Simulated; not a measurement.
# W2Mg2, PBE0: a self-consistent calculation at fixed positions

Program: an electronic-structure code (development build), plane waves with its own PAW datasets. The cell is strained, with displaced atoms. It was generated, and needn't be a real material.

## Input

Lengths are in Å, energies in eV and positions fractional. Keys for the starting density, mixing and convergence are left out.

```yaml
crystal:
  lattice:
    - [4.80462, -0.00322, -0.002622]
    - [-0.003895, 5.799077, 0.002766]
    - [0.026338, 0.002385, 5.050508]
  atoms:
    - { symbol: W, position: [0.067268, 0.206202, 0.239103] }
    - { symbol: W, position: [0.032295, 0.85404, 0.765171] }
    - { symbol: Mg, position: [0.450259, 0.653517, 0.260407] }
    - { symbol: Mg, position: [0.548365, 0.358254, 0.735494] }
kpoints:
  mp_grid: { grid: [3, 2, 2], shift: [0, 0, 0] }
magnetization:
  spin_polarized: false
scf:
  occupations: { method: fermi_dirac }
hamiltonian:
  pseudopotentials: { kind: paw }
  xc: pbe0
basis:
  ecutwfc: 420
```

## Result

The hybrid ran on the mesh above. Its free energy and density were then corrected to a 4×3×4 mesh, by adding the change that a PBE run showed between the two meshes.

- Free energy: -24602.0529 eV per cell, -6150.5132 eV per atom (its zero depends on the PAW datasets)
- Valence electrons: 48
- k-points at the start of the run: 8
- Spin: not polarised

Electrons near each atom are the smooth valence density's integral over a sphere (radii in Å: W 1.40, Mg 1.40). The spheres may overlap, only waves up to 11 Å⁻¹ are summed, and the values aren't ionic charges.

| Atom | Electrons |
|---|---|
| W 1 | 11.68 |
| W 2 | 11.66 |
| Mg 3 | 8.66 |
| Mg 4 | 8.61 |

Long-wave Fourier components of the smooth valence density, as its integral over the cell times exp(-iG·r), in electrons:

| h k l | d, Å | Re | Im |
|---|---|---|---|
| 0 1 0 | 5.799 | -0.31 | -1.59 |
| 0 0 1 | 5.051 | 0.47 | -0.06 |
| 1 0 0 | 4.805 | 4.02 | -6.63 |
| 0 1 1 | 3.810 | -1.91 | 2.78 |
| 0 1 -1 | 3.807 | 4.74 | -2.33 |
| 1 -1 0 | 3.702 | 14.6 | -0.94 |
| 1 1 0 | 3.697 | 17.9 | -3.35 |
| 1 0 1 | 3.489 | -3.84 | 0.09 |
| 1 0 -1 | 3.473 | 8.69 | -1.00 |
| 1 -1 1 | 2.990 | 25.1 | -1.04 |
| 1 1 1 | 2.989 | -20.0 | 6.49 |
| 1 -1 -1 | 2.982 | -24.5 | 0.88 |
| 1 1 -1 | 2.977 | 19.0 | -6.71 |
| 0 2 0 | 2.900 | -11.2 | 3.24 |

This state isn't known to be the ground state.
